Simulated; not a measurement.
# LaCo2B2, PBE: a self-consistent calculation at fixed positions

Program: an electronic-structure code (development build), plane waves with its own PAW datasets. The cell is strained, with displaced atoms. It was generated, and needn't be a real material.

## Input

Lengths are in Å, energies in eV and positions fractional. Keys for the starting density, mixing and convergence are left out.

```yaml
crystal:
  lattice:
    - [-0.049197, 3.655041, 0.006216]
    - [3.621176, -0.049197, -0.054169]
    - [1.862506, 1.794142, -5.108044]
  atoms:
    - { symbol: La, position: [0.985995, 0.990703, 0.010148] }
    - { symbol: Co, position: [0.752816, 0.259848, 0.487657] }
    - { symbol: Co, position: [0.22903, 0.776602, 0.486138] }
    - { symbol: B, position: [0.389129, 0.407817, 0.222824] }
    - { symbol: B, position: [0.628129, 0.662559, 0.722083] }
kpoints:
  mp_grid: { grid: [5, 5, 4], shift: [0.0, 0.5, 0.0] }
magnetization:
  spin_polarized: false
scf:
  occupations: { method: fermi_dirac, width: 0.0193 }
  lower_state_search: "off"
hamiltonian:
  pseudopotentials: { kind: paw }
  xc: pbe
basis:
  ecutwfc: 420
```

## Result

- Free energy: -16814.9965 eV per cell, -3362.9993 eV per atom (its zero depends on the PAW datasets)
- Energy extrapolated to zero smearing: -16814.9948 eV per cell
- Valence electrons: 51
- k-points at the start of the run: 51
- Spin: not polarised

Electrons near each atom are the smooth valence density's integral over a sphere (radii in Å: La 1.40, Co 1.39, B 1.15). The spheres may overlap, only waves up to 11 Å⁻¹ are summed, and the values aren't ionic charges.

| Atom | Electrons |
|---|---|
| La 1 | 8.38 |
| Co 2 | 16.96 |
| Co 3 | 16.95 |
| B 4 | 2.67 |
| B 5 | 2.67 |

Long-wave Fourier components of the smooth valence density, as its integral over the cell times exp(-iG·r), in electrons:

| h k l | d, Å | Re | Im |
|---|---|---|---|
| 0 0 1 | 5.082 | -22.8 | -2.99 |
| 0 1 1 | 3.442 | 1.33 | 0.15 |
| 1 0 0 | 3.442 | 4.55 | 0.68 |
| 1 0 1 | 3.436 | 0.62 | -0.43 |
| 0 1 0 | 3.377 | 4.06 | 0.63 |
| 1 -1 0 | 2.607 | -17.6 | -3.49 |
| 0 0 2 | 2.541 | 23.4 | 2.66 |
| 1 1 1 | 2.537 | -18.0 | -0.56 |
| 0 1 2 | 2.511 | 5.10 | 0.04 |
| 1 0 -1 | 2.488 | 2.36 | 0.14 |
| 1 0 2 | 2.481 | 5.87 | 0.73 |
| 0 1 -1 | 2.437 | 2.47 | 0.06 |
| 1 -1 -1 | 2.342 | 23.8 | 2.13 |
| 1 -1 1 | 2.297 | 22.6 | 5.22 |

This state isn't known to be the ground state.
